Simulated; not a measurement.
# Ba2Pt2Zr8, PBE with spin-orbit coupling: a self-consistent calculation at fixed positions

Program: an electronic-structure code (development build), plane waves with its own PAW datasets. The cell is a known structure type with other elements put in, at an estimated volume. It was generated, and needn't be a real material.

## Input

Lengths are in Å, energies in eV and positions fractional. Keys for the starting density, mixing and convergence are left out.

```yaml
crystal:
  lattice:
    - [8.099472, 0.0, 0.0]
    - [0.0, 4.11984, 0.0]
    - [0.0, 0.0, 7.410051]
  atoms:
    - { symbol: Ba, position: [0.25, 0.0, 0.60801] }
    - { symbol: Ba, position: [0.75, 0.0, 0.39199] }
    - { symbol: Pt, position: [0.25, 0.0, 0.18371] }
    - { symbol: Pt, position: [0.75, 0.0, 0.81629] }
    - { symbol: Zr, position: [0.06853, 0.5, 0.2991] }
    - { symbol: Zr, position: [0.43147, 0.5, 0.2991] }
    - { symbol: Zr, position: [0.56853, 0.5, 0.7009] }
    - { symbol: Zr, position: [0.93147, 0.5, 0.7009] }
    - { symbol: Zr, position: [0.25, 0.5, 0.94534] }
    - { symbol: Zr, position: [0.75, 0.5, 0.05466] }
    - { symbol: Zr, position: [0.0, 0.0, 0.0] }
    - { symbol: Zr, position: [0.5, 0.0, 0.0] }
kpoints:
  mp_grid: { grid: [3, 5, 3], shift: [0.0, 0.0, 0.0] }
magnetization:
  noncollinear: true
  spin_orbit: true
scf:
  occupations: { method: fermi_dirac }
hamiltonian:
  pseudopotentials: { kind: paw_fr }
  xc: pbe
basis:
  ecutwfc: 420
```

## Result

- Free energy: -70496.1218 eV per cell, -5874.6768 eV per atom (its zero depends on the PAW datasets)
- Energy extrapolated to zero smearing: -70495.8657 eV per cell
- Valence electrons: 152
- k-points at the start of the run: 12
- Spin: spinor wavefunctions, with every site's spin moment under 0.01 μB

Electrons near each atom are the smooth valence density's integral over a sphere (radii in Å: Ba 1.40, Pt 1.40, Zr 1.40). The spheres may overlap, only waves up to 11 Å⁻¹ are summed, and the values aren't ionic charges.

| Atom | Electrons |
|---|---|
| Ba 1 | 7.60 |
| Ba 2 | 7.60 |
| Pt 3 | 17.71 |
| Pt 4 | 17.71 |
| Zr 5 | 10.34 |
| Zr 6 | 10.34 |
| Zr 7 | 10.34 |
| Zr 8 | 10.34 |
| Zr 9 | 10.46 |
| Zr 10 | 10.46 |
| Zr 11 | 10.70 |
| Zr 12 | 10.70 |

Long-wave Fourier components of the smooth valence density, as its integral over the cell times exp(-iG·r), in electrons:

| h k l | d, Å | Re | Im |
|---|---|---|---|
| 0 0 1 | 7.410 | 28.7 | 0.00 |
| 1 0 1 | 5.467 | -27.9 | 0.00 |
| 1 0 -1 | 5.467 | 27.9 | 0.00 |
| 0 1 0 | 4.120 | 5.92 | 0.00 |
| 2 0 0 | 4.050 | -17.0 | 0.00 |
| 0 0 2 | 3.705 | -13.0 | 0.00 |
| 0 1 1 | 3.601 | 12.5 | 0.00 |
| 0 1 -1 | 3.601 | 12.5 | 0.00 |
| 2 0 1 | 3.554 | -7.58 | 0.00 |
| 2 0 -1 | 3.554 | -7.58 | 0.00 |
| 1 0 2 | 3.369 | -10.8 | 0.00 |
| 1 0 -2 | 3.369 | 10.8 | 0.00 |
| 1 1 1 | 3.290 | -10.3 | 0.00 |
| 1 1 -1 | 3.290 | 10.3 | 0.00 |

This state isn't known to be the ground state.
